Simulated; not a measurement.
# Cd2In4S8, PBE: a self-consistent calculation at fixed positions

Program: an electronic-structure code (development build), plane waves with its own PAW datasets. The cell is strained, with displaced atoms. It was generated, and needn't be a real material.

## Input

Lengths are in Å, energies in eV and positions fractional. Keys for the starting density, mixing and convergence are left out.

```yaml
crystal:
  lattice:
    - [-0.031812, 5.238978, 5.438566]
    - [5.218082, -0.010687, 5.41744]
    - [5.285739, 5.285509, -0.078343]
  atoms:
    - { symbol: Cd, position: [0.016051, 0.997929, 0.990142] }
    - { symbol: Cd, position: [0.24224, 0.249791, 0.265796] }
    - { symbol: In, position: [0.632266, 0.587352, 0.633559] }
    - { symbol: In, position: [0.12668, 0.636866, 0.618081] }
    - { symbol: In, position: [0.653413, 0.626593, 0.120372] }
    - { symbol: In, position: [0.631902, 0.115905, 0.619268] }
    - { symbol: S, position: [0.404037, 0.393405, 0.366417] }
    - { symbol: S, position: [0.425362, 0.872622, 0.851284] }
    - { symbol: S, position: [0.379831, 0.397437, 0.867575] }
    - { symbol: S, position: [0.863077, 0.415046, 0.873629] }
    - { symbol: S, position: [0.837557, 0.40206, 0.386051] }
    - { symbol: S, position: [0.853263, 0.864515, 0.882379] }
    - { symbol: S, position: [0.386966, 0.872483, 0.375267] }
    - { symbol: S, position: [0.849164, 0.878587, 0.409883] }
kpoints:
  mp_grid: { grid: [3, 3, 3], shift: [0.0, 0.0, 0.0] }
magnetization:
  spin_polarized: false
scf:
  occupations: { method: fermi_dirac }
  lower_state_search: "off"
hamiltonian:
  pseudopotentials: { kind: paw }
  xc: pbe
basis:
  ecutwfc: 420
```

## Result

- Free energy: -46123.1874 eV per cell, -3294.5134 eV per atom (its zero depends on the PAW datasets)
- Energy extrapolated to zero smearing: -46123.1873 eV per cell
- Valence electrons: 140
- k-points at the start of the run: 14
- Spin: not polarised

Electrons near each atom are the smooth valence density's integral over a sphere (radii in Å: Cd 1.40, In 1.40, S 1.32). The spheres may overlap, only waves up to 11 Å⁻¹ are summed, and the values aren't ionic charges.

| Atom | Electrons |
|---|---|
| Cd 1 | 18.74 |
| Cd 2 | 18.91 |
| In 3 | 11.63 |
| In 4 | 11.41 |
| In 5 | 11.67 |
| In 6 | 11.60 |
| S 7 | 5.40 |
| S 8 | 5.42 |
| S 9 | 5.41 |
| S 10 | 5.46 |
| S 11 | 5.58 |
| S 12 | 5.49 |
| S 13 | 5.44 |
| S 14 | 5.44 |

Long-wave Fourier components of the smooth valence density, as the integral over the cell of the density times exp(-iG·r), in electrons:

| h k l | d, Å | Re | Im |
|---|---|---|---|
| 0 0 1 | 6.230 | -0.87 | 0.44 |
| 1 0 0 | 6.158 | 0.86 | 2.09 |
| 0 1 0 | 6.126 | -0.59 | -0.04 |
| 1 1 1 | 6.111 | -1.32 | 1.97 |
| 1 1 0 | 5.466 | -0.89 | -2.14 |
| 1 0 1 | 5.267 | 0.06 | 0.19 |
| 0 1 1 | 5.267 | -1.63 | 3.11 |
| 1 0 -1 | 3.828 | 31.1 | 0.72 |
| 0 1 -1 | 3.813 | 30.2 | 2.25 |
| 2 1 1 | 3.773 | 30.8 | -5.01 |
| 1 2 1 | 3.758 | 31.2 | -7.98 |
| 1 1 2 | 3.737 | 30.4 | 0.05 |
| 1 -1 0 | 3.712 | 30.3 | -4.64 |
| 1 1 -1 | 3.303 | 23.0 | -29.2 |

This state isn't known to be the ground state.
